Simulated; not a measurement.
# Rb3Au3Sb2, r2SCAN: a self-consistent calculation at fixed positions

Program: an electronic-structure code (development build), plane waves with its own PAW datasets. The cell is strained, with displaced atoms. It was generated, and needn't be a real material.

## Input

Lengths are in Å, energies in eV and positions fractional. Keys for the starting density, mixing and convergence are left out.

```yaml
crystal:
  lattice:
    - [3.293644, 5.700515, 0.022348]
    - [-3.283929, 5.694907, 0.003432]
    - [-3.265941, 1.913131, 7.396168]
  atoms:
    - { symbol: Rb, position: [0.487746, 0.010097, 0.491456] }
    - { symbol: Rb, position: [0.061684, 0.853958, 0.251706] }
    - { symbol: Rb, position: [0.902906, 0.14185, 0.764786] }
    - { symbol: Au, position: [0.471325, 0.530976, 0.965352] }
    - { symbol: Au, position: [0.98502, 0.465556, 0.986625] }
    - { symbol: Au, position: [0.492278, 0.030619, 0.009628] }
    - { symbol: Sb, position: [0.216713, 0.503078, 0.735295] }
    - { symbol: Sb, position: [0.765903, 0.509192, 0.245731] }
kpoints:
  mp_grid: { grid: [3, 4, 3], shift: [0.5, 0.0, 0.0] }
magnetization:
  spin_polarized: false
scf:
  occupations: { method: fermi_dirac, width: 0.0191 }
  lower_state_search: "off"
hamiltonian:
  pseudopotentials: { kind: paw }
  xc: r2scan
basis:
  ecutwfc: 500
```

## Result

- Free energy: -62326.8030 eV per cell, -7790.8504 eV per atom (its zero depends on the PAW datasets)
- Energy extrapolated to zero smearing: -62326.8030 eV per cell
- Valence electrons: 114
- k-points at the start of the run: 19
- Spin: not polarised

Electrons near each atom are the smooth valence density's integral over a sphere (radii in Å: Rb 1.40, Au 1.40, Sb 1.40). The spheres may overlap, only waves up to 11 Å⁻¹ are summed, and the values aren't ionic charges.

| Atom | Electrons |
|---|---|
| Rb 1 | 7.44 |
| Rb 2 | 7.47 |
| Rb 3 | 7.47 |
| Au 4 | 17.78 |
| Au 5 | 17.92 |
| Au 6 | 17.86 |
| Sb 7 | 13.27 |
| Sb 8 | 13.17 |

Long-wave Fourier components of the smooth valence density, as its integral over the cell times exp(-iG·r), in electrons:

| h k l | d, Å | Re | Im |
|---|---|---|---|
| 0 0 1 | 7.401 | 44.1 | 3.69 |
| 1 0 0 | 5.531 | -7.17 | -1.15 |
| 1 1 0 | 5.513 | -14.1 | -1.51 |
| 0 1 1 | 5.511 | -10.6 | -9.61 |
| 1 1 1 | 5.078 | -26.5 | -0.65 |
| 0 1 0 | 5.071 | -25.5 | -2.75 |
| 1 0 -1 | 5.056 | -27.1 | 0.40 |
| 1 0 1 | 3.991 | 8.36 | 0.04 |
| 0 1 2 | 3.969 | 7.42 | -10.7 |
| 1 1 -1 | 3.967 | 8.81 | -7.20 |
| 0 0 2 | 3.701 | 13.7 | 5.60 |
| 1 1 2 | 3.510 | -21.2 | 2.71 |
| 0 1 -1 | 3.506 | -24.1 | 1.89 |
| 1 0 -2 | 3.491 | -27.2 | -1.36 |

This state isn't known to be the ground state.
